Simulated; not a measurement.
# KDyS2, PBEsol with spin-orbit coupling: a self-consistent calculation at fixed positions

Program: an electronic-structure code (development build), plane waves with its own PAW datasets. The cell is a known structure type with other elements put in, then strained and with its atoms displaced. It was generated, and needn't be a real material.

## Input

Lengths are in Å, energies in eV and positions fractional. Keys for the starting density, mixing and convergence are left out.

```yaml
crystal:
  lattice:
    - [1.911713, 3.43833, 0.10824]
    - [-1.927477, 3.447431, 0.114623]
    - [-1.933871, 1.387015, 7.464728]
  atoms:
    - { symbol: K, position: [0.980481, 0.015203, 0.992167] }
    - { symbol: Dy, position: [0.49537, 0.006586, 0.502401], spin: 5, spin_axis: [-0.24683, 0.17703, 0.95275] }
    - { symbol: S, position: [0.276409, 0.52978, 0.704044] }
    - { symbol: S, position: [0.803175, 0.436434, 0.305491] }
kpoints:
  mp_grid: { grid: [5, 6, 3], shift: [0.0, 0.0, 0.0] }
magnetization:
  noncollinear: true
  spin_orbit: true
scf:
  occupations: { method: fermi_dirac }
hamiltonian:
  pseudopotentials: { kind: paw_fr }
  xc: pbesol
basis:
  ecutwfc: 420
```

## Result

- Free energy: -13801.2980 eV per cell, -3450.3245 eV per atom (its zero depends on the PAW datasets)
- Energy extrapolated to zero smearing: -13801.2143 eV per cell
- Valence electrons: 41
- k-points at the start of the run: 90
- Spin: spinor wavefunctions
- Total spin moment of the cell: about (-0.4, -0.1, 4.9) μB

Electrons near each atom are the smooth valence density's integral over a sphere (radii in Å: K 1.40, Dy 1.40, S 1.32). The spheres may overlap, only waves up to 11 Å⁻¹ are summed, and the values aren't ionic charges. The spin moments are the program's own, under a smooth weight round each atom that overlaps its neighbours', so an atom can show some of a neighbour's spin and they needn't add up to the total.

| Atom | Electrons | Spin moment (x, y, z), μB |
|---|---|---|
| K 1 | 7.87 | 0.00, 0.00, 0.00 |
| Dy 2 | 17.85 | -0.35, -0.13, 4.58 |
| S 3 | 5.41 | 0.00, 0.00, 0.05 |
| S 4 | 5.40 | 0.00, 0.00, 0.05 |

Long-wave Fourier components of the smooth valence density, as the integral over the cell of the density times exp(-iG·r), in electrons:

| h k l | d, Å | Re | Im |
|---|---|---|---|
| 0 0 1 | 7.413 | -13.6 | 0.76 |
| 0 0 2 | 3.706 | 14.3 | 0.51 |
| 1 1 0 | 3.365 | -6.58 | 0.12 |
| 1 1 1 | 3.345 | 12.7 | 1.17 |
| 0 1 1 | 3.337 | -7.72 | 0.52 |
| 1 0 0 | 3.322 | -7.39 | 0.13 |
| 0 1 0 | 3.185 | 12.7 | -1.66 |
| 1 0 -1 | 3.179 | 12.8 | 2.24 |
| 0 1 2 | 2.919 | 22.0 | -0.65 |
| 1 0 1 | 2.903 | 21.5 | -0.30 |
| 1 1 -1 | 2.844 | 21.0 | -0.55 |
| 1 1 2 | 2.808 | -5.29 | 0.68 |
| 1 0 -2 | 2.638 | -4.78 | -0.99 |
| 0 1 -1 | 2.638 | -4.61 | 0.00 |

A later search on this cell and these settings reached a lower state, so the state above isn't the ground state. An open f shell has many self-consistent states, and a run often ends in a higher one.
